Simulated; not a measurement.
# Ag4Cl4, PBE: a self-consistent calculation at fixed positions

Program: an electronic-structure code (development build), plane waves with its own PAW datasets. The cell is disordered. It was generated, and needn't be a real material.

## Input

Lengths are in Å, energies in eV and positions fractional. Keys for the starting density, mixing and convergence are left out.

```yaml
crystal:
  lattice:
    - [5.557529, -1.337659, 3.690454]
    - [0.756492, 5.986099, -0.9493]
    - [-1.003874, 0.351083, 4.769859]
  atoms:
    - { symbol: Ag, position: [0.544748, 0.939124, 0.647106] }
    - { symbol: Ag, position: [0.349867, 0.277891, 0.239121] }
    - { symbol: Ag, position: [0.71585, 0.685325, 0.031816] }
    - { symbol: Ag, position: [0.186207, 0.760284, 0.272045] }
    - { symbol: Cl, position: [0.975333, 0.338368, 0.130935] }
    - { symbol: Cl, position: [0.105952, 0.984023, 0.840954] }
    - { symbol: Cl, position: [0.638833, 0.412718, 0.554741] }
    - { symbol: Cl, position: [0.92327, 0.23088, 0.642574] }
kpoints:
  mp_grid: { grid: [3, 3, 4], shift: [0.5, 0.5, 0.0] }
magnetization:
  spin_polarized: false
scf:
  occupations: { method: fermi_dirac }
  lower_state_search: "off"
hamiltonian:
  pseudopotentials: { kind: paw }
  xc: pbe
basis:
  ecutwfc: 420
```

## Result

- Free energy: -34677.2134 eV per cell, -4334.6517 eV per atom (its zero depends on the PAW datasets)
- Energy extrapolated to zero smearing: -34677.1629 eV per cell
- Valence electrons: 104
- k-points at the start of the run: 19
- Spin: not polarised

Electrons near each atom are the smooth valence density's integral over a sphere (radii in Å: Ag 1.40, Cl 1.28). The spheres may overlap, only waves up to 11 Å⁻¹ are summed, and the values aren't ionic charges.

| Atom | Electrons |
|---|---|
| Ag 1 | 17.77 |
| Ag 2 | 17.77 |
| Ag 3 | 17.77 |
| Ag 4 | 17.77 |
| Cl 5 | 6.18 |
| Cl 6 | 6.14 |
| Cl 7 | 6.14 |
| Cl 8 | 6.16 |

Long-wave Fourier components of the smooth valence density, as its integral over the cell times exp(-iG·r), in electrons:

| h k l | d, Å | Re | Im |
|---|---|---|---|
| 1 0 0 | 6.309 | -11.4 | -3.59 |
| 0 1 0 | 6.005 | 5.54 | 8.78 |
| 1 -1 0 | 4.714 | 2.48 | -7.21 |
| 0 0 1 | 4.577 | 3.07 | -15.4 |
| 1 0 1 | 4.490 | -16.9 | 0.95 |
| 1 1 0 | 4.059 | -13.8 | -6.98 |
| 1 -1 1 | 3.896 | 6.63 | -13.7 |
| 0 1 -1 | 3.730 | -9.38 | -8.51 |
| 0 1 1 | 3.556 | -10.2 | 26.5 |
| 1 1 1 | 3.356 | 6.37 | -12.1 |
| 1 0 -1 | 3.225 | 31.2 | 12.1 |
| 2 0 0 | 3.155 | -8.07 | -12.5 |
| 2 0 1 | 3.136 | -4.86 | 25.1 |
| 2 -1 1 | 3.013 | 8.46 | 40.5 |

This state isn't known to be the ground state.
